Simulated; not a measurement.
# HgN2Cl2Rh, PBE: a self-consistent calculation at fixed positions

Program: an electronic-structure code (development build), plane waves with its own PAW datasets. The cell is a crystal's, with a point defect. It was generated, and needn't be a real material.

## Input

Lengths are in Å, energies in eV and positions fractional. Keys for the starting density, mixing and convergence are left out.

```yaml
crystal:
  lattice:
    - [4.156523, 4.267284, 0.027312]
    - [4.061208, -4.171969, 0.045995]
    - [-0.036654, 0.009342, -4.198298]
  atoms:
    - { symbol: Hg, position: [0.017631, 0.00399, 0.994558] }
    - { symbol: "N", position: [0.241293, 0.729203, 0.989045] }
    - { symbol: "N", position: [0.761724, 0.231091, 0.014978] }
    - { symbol: Cl, position: [0.264297, 0.261699, 0.508528] }
    - { symbol: Cl, position: [0.750575, 0.735862, 0.53388] }
    - { symbol: Rh, position: [0.979245, 0.484486, 0.172238] }
kpoints:
  mp_grid: { grid: [3, 3, 4], shift: [0.0, 0.0, 0.0] }
magnetization:
  spin_polarized: false
scf:
  occupations: { method: fermi_dirac }
  lower_state_search: "off"
hamiltonian:
  pseudopotentials: { kind: paw }
  xc: pbe
basis:
  ecutwfc: 420
```

## Result

- Free energy: -23135.8914 eV per cell, -3855.9819 eV per atom (its zero depends on the PAW datasets)
- Energy extrapolated to zero smearing: -23135.7259 eV per cell
- Valence electrons: 61
- k-points at the start of the run: 19
- Spin: not polarised

Electrons near each atom are the smooth valence density's integral over a sphere (radii in Å: Hg 1.40, N 1.02, Cl 1.28, Rh 1.40). The spheres may overlap, only waves up to 11 Å⁻¹ are summed, and the values aren't ionic charges.

| Atom | Electrons |
|---|---|
| Hg 1 | 18.69 |
| N 2 | 4.36 |
| N 3 | 4.48 |
| Cl 4 | 6.06 |
| Cl 5 | 6.07 |
| Rh 6 | 15.86 |

Long-wave Fourier components of the smooth valence density, as its integral over the cell times exp(-iG·r), in electrons:

| h k l | d, Å | Re | Im |
|---|---|---|---|
| 1 0 0 | 5.955 | 31.9 | 0.00 |
| 0 1 0 | 5.820 | 1.64 | -1.87 |
| 1 -1 0 | 4.219 | 4.10 | -1.18 |
| 0 0 1 | 4.198 | 19.8 | -9.78 |
| 1 1 0 | 4.108 | 0.95 | -3.68 |
| 1 0 -1 | 3.446 | 18.5 | 8.97 |
| 0 1 -1 | 3.430 | 11.1 | -11.2 |
| 1 0 1 | 3.416 | 21.1 | -10.4 |
| 0 1 1 | 3.379 | 6.53 | 9.59 |
| 1 -1 1 | 2.983 | -5.93 | 10.6 |
| 2 0 0 | 2.977 | 9.05 | 0.77 |
| 1 -1 -1 | 2.969 | -5.57 | -10.6 |
| 1 1 -1 | 2.962 | 22.4 | -10.7 |
| 1 1 1 | 2.910 | 18.0 | 6.11 |

This state isn't known to be the ground state.
